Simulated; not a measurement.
# Sm2Sb2, r2SCAN: a self-consistent calculation at fixed positions

Program: an electronic-structure code (development build), plane waves with its own PAW datasets. The cell matches entry 9008720 of the Crystallography Open Database, at 1.028 times its volume per atom.

## Input

Lengths are in Å, energies in eV and positions fractional. Keys for the starting density, mixing and convergence are left out.

```yaml
crystal:
  lattice:
    - [3.16420752, 6.32841504, 3.16420752]
    - [3.16420752, 0.0, 3.16420752]
    - [-3.16420752, 0.0, 3.16420752]
  atoms:
    - { symbol: Sm, position: [0.0, 0.0, 0.0], spin: 5.0 }
    - { symbol: Sm, position: [0.5, 0.0, 0.5], spin: -5.0 }
    - { symbol: Sb, position: [0.0, 0.5, 0.5], spin: 0.0 }
    - { symbol: Sb, position: [0.5, 0.5, 0.0], spin: 0.0 }
kpoints:
  mp_grid: { grid: [3, 5, 4], shift: [0.0, 0.0, 0.0] }
magnetization:
  spin_polarized: true
scf:
  occupations: { method: gaussian, width: 0.041 }
hamiltonian:
  pseudopotentials: { kind: paw }
  xc: r2scan
basis:
  ecutwfc: 500
```

## Result

- Free energy: -29519.4450 eV per cell, -7379.8612 eV per atom (its zero depends on the PAW datasets)
- Energy extrapolated to zero smearing: -29519.4403 eV per cell
- Valence electrons: 62
- k-points at the start of the run: 31 (the crystal's symmetry wasn't imposed)
- Spin: collinear
- Total spin moment of the cell: about 0.0 μB

Electrons near each atom are the smooth valence density's integral over a sphere (radii in Å: Sm 1.40, Sb 1.40). The spheres may overlap, only waves up to 11 Å⁻¹ are summed, and the values aren't ionic charges. The spin moments are the program's own, from other spheres that don't overlap.

| Atom | Electrons | Spin moment, μB |
|---|---|---|
| Sm 1 | 13.65 | 5.40 |
| Sm 2 | 13.65 | -5.40 |
| Sb 3 | 13.30 | -0.02 |
| Sb 4 | 13.30 | 0.02 |

Long-wave Fourier components of the smooth valence density, as its integral over the cell times exp(-iG·r), in electrons:

| h k l | d, Å | Re | Im |
|---|---|---|---|
| 0 1 0 | 3.654 | -0.35 | 0.00 |
| 1 0 1 | 3.654 | -0.35 | 0.00 |
| 1 0 -1 | 3.654 | -0.35 | 0.00 |
| 2 1 0 | 3.654 | -0.34 | 0.00 |
| 1 1 1 | 3.164 | 36.8 | 0.00 |
| 1 1 -1 | 3.164 | 36.8 | 0.00 |
| 2 0 0 | 3.164 | 36.8 | 0.00 |
| 0 0 2 | 2.237 | 25.5 | 0.00 |
| 1 -1 1 | 2.237 | 25.5 | 0.00 |
| 1 -1 -1 | 2.237 | 25.5 | 0.00 |
| 2 2 0 | 2.237 | 25.5 | 0.00 |
| 3 1 1 | 2.237 | 25.5 | 0.00 |
| 3 1 -1 | 2.237 | 25.5 | 0.00 |
| 0 1 2 | 1.908 | -1.39 | 0.00 |

This state isn't known to be the ground state. An open f shell has many self-consistent states, and a run often ends in a higher one.
